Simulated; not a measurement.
# Ge2O6La2, a composed functional: a self-consistent calculation at fixed positions

Program: an electronic-structure code (development build), plane waves with its own PAW datasets. The cell is a known structure type with other elements put in, then strained and with its atoms displaced. It was generated, and needn't be a real material.

## Input

Lengths are in Å, energies in eV and positions fractional. Keys for the starting density, mixing and convergence are left out.

```yaml
crystal:
  lattice:
    - [2.725923, 1.566438, 4.493118]
    - [-2.777251, 1.614173, 4.50783]
    - [0.015675, -3.238305, 4.521095]
  atoms:
    - { symbol: Ge, position: [0.019932, 0.984098, 0.993364] }
    - { symbol: Ge, position: [0.502087, 0.50244, 0.489255] }
    - { symbol: O, position: [0.797314, 0.702331, 0.261554] }
    - { symbol: O, position: [0.243546, 0.801392, 0.690919] }
    - { symbol: O, position: [0.686585, 0.262887, 0.802872] }
    - { symbol: O, position: [0.189228, 0.304796, 0.760271] }
    - { symbol: O, position: [0.776657, 0.188505, 0.305977] }
    - { symbol: O, position: [0.292802, 0.77333, 0.193308] }
    - { symbol: La, position: [0.247863, 0.247379, 0.251571] }
    - { symbol: La, position: [0.742187, 0.761005, 0.75498] }
kpoints:
  mp_grid: { grid: [4, 4, 4], shift: [0.5, 0.5, 0.5] }
magnetization:
  spin_polarized: false
scf:
  occupations: { method: fermi_dirac, width: 0.0144 }
  lower_state_search: "off"
hamiltonian:
  pseudopotentials: { kind: paw }
  xc:
    exchange: { pbe: { weight: 1.0, kappa: 0.611, mu: 0.1225 } }
    correlation: { pbe: { weight: 1.0, beta: 0.0317 } }
basis:
  ecutwfc: 420
```

## Result

- Free energy: -24227.9829 eV per cell, -2422.7983 eV per atom (its zero depends on the PAW datasets)
- Energy extrapolated to zero smearing: -24227.9811 eV per cell
- Valence electrons: 86
- k-points at the start of the run: 32
- Spin: not polarised

Electrons near each atom are the smooth valence density's integral over a sphere (radii in Å: Ge 1.40, O 0.95, La 1.40). The spheres may overlap, only waves up to 11 Å⁻¹ are summed, and the values aren't ionic charges.

| Atom | Electrons |
|---|---|
| Ge 1 | 14.03 |
| Ge 2 | 13.92 |
| O 3 | 5.72 |
| O 4 | 5.74 |
| O 5 | 5.69 |
| O 6 | 5.71 |
| O 7 | 5.71 |
| O 8 | 5.76 |
| La 9 | 8.19 |
| La 10 | 8.20 |

Long-wave Fourier components of the smooth valence density, as its integral over the cell times exp(-iG·r), in electrons:

| h k l | d, Å | Re | Im |
|---|---|---|---|
| 0 0 1 | 4.559 | -0.07 | -0.27 |
| 0 1 0 | 4.538 | 1.20 | 1.39 |
| 1 1 1 | 4.507 | -1.69 | -0.22 |
| 1 0 0 | 4.465 | 0.85 | -1.38 |
| 1 0 1 | 3.922 | 18.6 | -1.96 |
| 1 1 0 | 3.913 | 19.3 | -1.61 |
| 0 1 1 | 3.901 | 19.2 | 0.32 |
| 0 1 -1 | 2.799 | 15.9 | 0.49 |
| 1 1 2 | 2.780 | 18.1 | 0.58 |
| 1 2 1 | 2.768 | 17.2 | 0.23 |
| 1 0 -1 | 2.758 | 15.4 | -1.82 |
| 1 -1 0 | 2.751 | 16.0 | -1.88 |
| 2 1 1 | 2.742 | 17.4 | -1.48 |
| 1 0 2 | 2.383 | -10.6 | -1.11 |

This state isn't known to be the ground state.
